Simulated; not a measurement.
# I2Zn2O7H2, PBE: a self-consistent calculation at fixed positions

Program: an electronic-structure code (development build), plane waves with its own PAW datasets. The cell is a crystal's, with a point defect. It was generated, and needn't be a real material.

## Input

Lengths are in Å, energies in eV and positions fractional. Keys for the starting density, mixing and convergence are left out.

```yaml
crystal:
  lattice:
    - [4.603241, -0.00039, 0.002323]
    - [2.302089, -5.523484, 0.000939]
    - [-0.001078, -0.000251, -6.220367]
  atoms:
    - { symbol: I, position: [0.758031, 0.384724, 0.638451] }
    - { symbol: I, position: [0.160237, 0.620327, 0.153982] }
    - { symbol: Zn, position: [0.464639, 0.999207, 0.894302] }
    - { symbol: Zn, position: [0.470143, 0.997637, 0.400694] }
    - { symbol: O, position: [0.699319, 0.118338, 0.637472] }
    - { symbol: O, position: [0.043822, 0.3104, 0.442406] }
    - { symbol: O, position: [0.351816, 0.684737, 0.921335] }
    - { symbol: O, position: [0.585438, 0.317484, 0.420265] }
    - { symbol: O, position: [0.898765, 0.683919, 0.926056] }
    - { symbol: O, position: [0.214649, 0.176467, 0.153247] }
    - { symbol: O, position: [0.390139, 0.818667, 0.641067] }
    - { symbol: H, position: [0.032427, 0.332289, 0.138257] }
    - { symbol: H, position: [0.365253, 0.665583, 0.638897] }
kpoints:
  mp_grid: { grid: [4, 3, 3], shift: [0.0, 0.0, 0.0] }
magnetization:
  spin_polarized: true
scf:
  occupations: { method: fermi_dirac }
hamiltonian:
  pseudopotentials: { kind: paw }
  xc: pbe
total_charge: 1
basis:
  ecutwfc: 420
```

## Result

- Free energy: -25653.5342 eV per cell, -1973.3488 eV per atom (its zero depends on the PAW datasets)
- Energy extrapolated to zero smearing: -25653.4687 eV per cell
- Valence electrons: 101
- k-points at the start of the run: 19
- Spin: collinear, with every site's spin moment under 0.01 μB

Electrons near each atom are the smooth valence density's integral over a sphere (radii in Å: I 1.40, Zn 1.40, O 0.95, H 0.66). The spheres may overlap, only waves up to 11 Å⁻¹ are summed, and the values aren't ionic charges.

| Atom | Electrons |
|---|---|
| I 1 | 16.98 |
| I 2 | 15.74 |
| Zn 3 | 11.33 |
| Zn 4 | 11.44 |
| O 5 | 5.88 |
| O 6 | 5.86 |
| O 7 | 5.74 |
| O 8 | 5.89 |
| O 9 | 5.71 |
| O 10 | 5.81 |
| O 11 | 5.85 |
| H 12 | 1.02 |
| H 13 | 1.10 |

Long-wave Fourier components of the smooth valence density, as its integral over the cell times exp(-iG·r), in electrons:

| h k l | d, Å | Re | Im |
|---|---|---|---|
| 0 0 1 | 6.220 | -5.52 | 3.91 |
| 0 1 0 | 5.523 | -0.37 | -3.08 |
| 1 1 0 | 4.249 | -7.44 | -5.55 |
| 1 0 0 | 4.249 | -14.2 | -6.16 |
| 0 1 1 | 4.130 | -2.83 | 26.0 |
| 0 1 -1 | 4.130 | -1.03 | 19.7 |
| 1 1 -1 | 3.510 | -21.0 | 3.13 |
| 1 0 -1 | 3.510 | 27.7 | -8.15 |
| 1 1 1 | 3.508 | 4.58 | 21.1 |
| 1 0 1 | 3.507 | -11.6 | -27.7 |
| 0 0 2 | 3.110 | 7.09 | -3.21 |
| 1 2 0 | 2.876 | -31.6 | -4.46 |
| 1 -1 0 | 2.875 | -37.7 | -4.31 |
| 0 2 0 | 2.762 | 0.82 | -4.02 |

This state isn't known to be the ground state.
